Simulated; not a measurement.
# Au2Cr2S3Te, revPBE with spin-orbit coupling: a self-consistent calculation at fixed positions

Program: an electronic-structure code (development build), plane waves with its own PAW datasets. The cell is a crystal's, with a point defect. It was generated, and needn't be a real material.

## Input

Lengths are in Å, energies in eV and positions fractional. Keys for the starting density, mixing and convergence are left out.

```yaml
crystal:
  lattice:
    - [5.025585, 3.147631, 0.017814]
    - [-1.648067, 3.100644, -0.0296]
    - [1.723901, 1.007106, 7.495094]
  atoms:
    - { symbol: Au, position: [0.15997, 0.017948, 0.501876] }
    - { symbol: Au, position: [0.667751, 0.479778, 0.515018] }
    - { symbol: Cr, position: [0.157259, 0.526766, 0.001086] }
    - { symbol: Cr, position: [0.644112, 0.000689, 0.009022] }
    - { symbol: S, position: [0.047033, 0.995571, 0.82954] }
    - { symbol: S, position: [0.567284, 0.50724, 0.825966] }
    - { symbol: Te, position: [0.262841, 0.995994, 0.177828] }
    - { symbol: S, position: [0.763101, 0.536776, 0.162327] }
kpoints:
  mp_grid: { grid: [3, 5, 3], shift: [0.5, 0.0, 0.0] }
magnetization:
  noncollinear: true
  spin_orbit: true
scf:
  occupations: { method: fermi_dirac, width: 0.1137 }
hamiltonian:
  pseudopotentials: { kind: paw_fr }
  xc: revpbe
total_charge: 2
basis:
  ecutwfc: 420
```

## Result

- Free energy: -42880.5275 eV per cell, -5360.0659 eV per atom (its zero depends on the PAW datasets)
- Energy extrapolated to zero smearing: -42880.3389 eV per cell
- Valence electrons: 98
- k-points at the start of the run: 23
- Spin: spinor wavefunctions, with every site's spin moment under 0.01 μB

Electrons near each atom are the smooth valence density's integral over a sphere (radii in Å: Au 1.40, Cr 1.40, S 1.32, Te 1.40). The spheres may overlap, only waves up to 11 Å⁻¹ are summed, and the values aren't ionic charges.

| Atom | Electrons |
|---|---|
| Au 1 | 17.68 |
| Au 2 | 17.51 |
| Cr 3 | 13.67 |
| Cr 4 | 13.73 |
| S 5 | 5.26 |
| S 6 | 5.32 |
| Te 7 | 14.46 |
| S 8 | 5.32 |

Long-wave Fourier components of the smooth valence density, as its integral over the cell times exp(-iG·r), in electrons:

| h k l | d, Å | Re | Im |
|---|---|---|---|
| 0 0 1 | 7.488 | 4.95 | -7.14 |
| 1 0 0 | 5.710 | -0.62 | -8.29 |
| 1 0 1 | 5.248 | -10.6 | -3.56 |
| 1 0 -1 | 4.059 | 6.74 | -4.20 |
| 0 0 2 | 3.744 | 36.1 | -10.3 |
| 1 0 2 | 3.589 | -2.55 | 6.79 |
| 0 1 0 | 3.502 | 7.61 | -0.18 |
| 0 1 -1 | 3.193 | 2.20 | 13.1 |
| 0 1 1 | 3.152 | 3.71 | -2.96 |
| 1 1 0 | 3.087 | 6.22 | -18.0 |
| 1 1 1 | 2.990 | -27.2 | 35.7 |
| 2 0 1 | 2.935 | 6.27 | 15.0 |
| 1 -1 0 | 2.893 | 3.26 | -18.4 |
| 2 0 0 | 2.855 | -23.8 | -37.9 |

A later search on this cell and these settings reached a state 127 meV per atom lower, so the state above isn't the ground state.
